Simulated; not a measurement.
# HgSnCu2S4, PBE: a self-consistent calculation at fixed positions

Program: an electronic-structure code (development build), plane waves with its own PAW datasets. The cell matches entry 2312276 of the Crystallography Open Database, at 0.998 times its volume per atom.

## Input

Lengths are in Å, energies in eV and positions fractional. Keys for the starting density, mixing and convergence are left out.

```yaml
crystal:
  lattice:
    - [0.0, 5.575879, 0.0]
    - [5.575879, 0.0, 0.0]
    - [2.787939, 2.787939, -5.426184]
  atoms:
    - { symbol: Hg, position: [0.0, 0.0, 0.0] }
    - { symbol: Sn, position: [0.5, 0.5, 0.0] }
    - { symbol: Cu, position: [0.25, 0.75, 0.5] }
    - { symbol: Cu, position: [0.75, 0.25, 0.5] }
    - { symbol: S, position: [0.60342, 0.60342, 0.27356] }
    - { symbol: S, position: [0.39658, 0.87698, 0.72644] }
    - { symbol: S, position: [0.12302, 0.12302, 0.27356] }
    - { symbol: S, position: [0.87698, 0.39658, 0.72644] }
kpoints:
  mp_grid: { grid: [4, 4, 4], shift: [0.0, 0.0, 0.0] }
magnetization:
  spin_polarized: false
scf:
  occupations: { method: fermi_dirac }
  lower_state_search: "off"
hamiltonian:
  pseudopotentials: { kind: paw }
  xc: pbe
basis:
  ecutwfc: 420
```

## Result

- Free energy: -36698.5106 eV per cell, -4587.3138 eV per atom (its zero depends on the PAW datasets)
- Energy extrapolated to zero smearing: -36698.5036 eV per cell
- Valence electrons: 96
- k-points at the start of the run: 13
- Spin: not polarised

Electrons near each atom are the smooth valence density's integral over a sphere (radii in Å: Hg 1.40, Sn 1.40, Cu 1.40, S 1.32). The spheres may overlap, only waves up to 11 Å⁻¹ are summed, and the values aren't ionic charges.

| Atom | Electrons |
|---|---|
| Hg 1 | 18.61 |
| Sn 2 | 12.38 |
| Cu 3 | 18.69 |
| Cu 4 | 18.69 |
| S 5 | 5.44 |
| S 6 | 5.44 |
| S 7 | 5.44 |
| S 8 | 5.44 |

Long-wave Fourier components of the smooth valence density, as its integral over the cell times exp(-iG·r), in electrons:

| h k l | d, Å | Re | Im |
|---|---|---|---|
| 0 0 1 | 5.426 | -9.00 | 0.00 |
| 0 1 0 | 4.960 | 4.82 | 0.00 |
| 1 0 0 | 4.960 | 4.82 | 0.00 |
| 0 1 1 | 4.960 | 4.82 | 0.00 |
| 1 0 1 | 4.960 | 4.82 | 0.00 |
| 1 1 1 | 3.943 | -7.49 | 0.00 |
| 1 -1 0 | 3.943 | -7.49 | 0.00 |
| 1 1 0 | 3.190 | 51.5 | -11.4 |
| 1 1 2 | 3.190 | 51.5 | 11.4 |
| 1 -1 1 | 3.190 | 51.5 | -11.4 |
| 1 -1 -1 | 3.190 | 51.5 | 11.4 |
| 0 1 2 | 3.035 | 5.05 | 0.00 |
| 0 1 -1 | 3.035 | 5.05 | 0.00 |
| 1 0 2 | 3.035 | 5.05 | 0.00 |

This state isn't known to be the ground state.
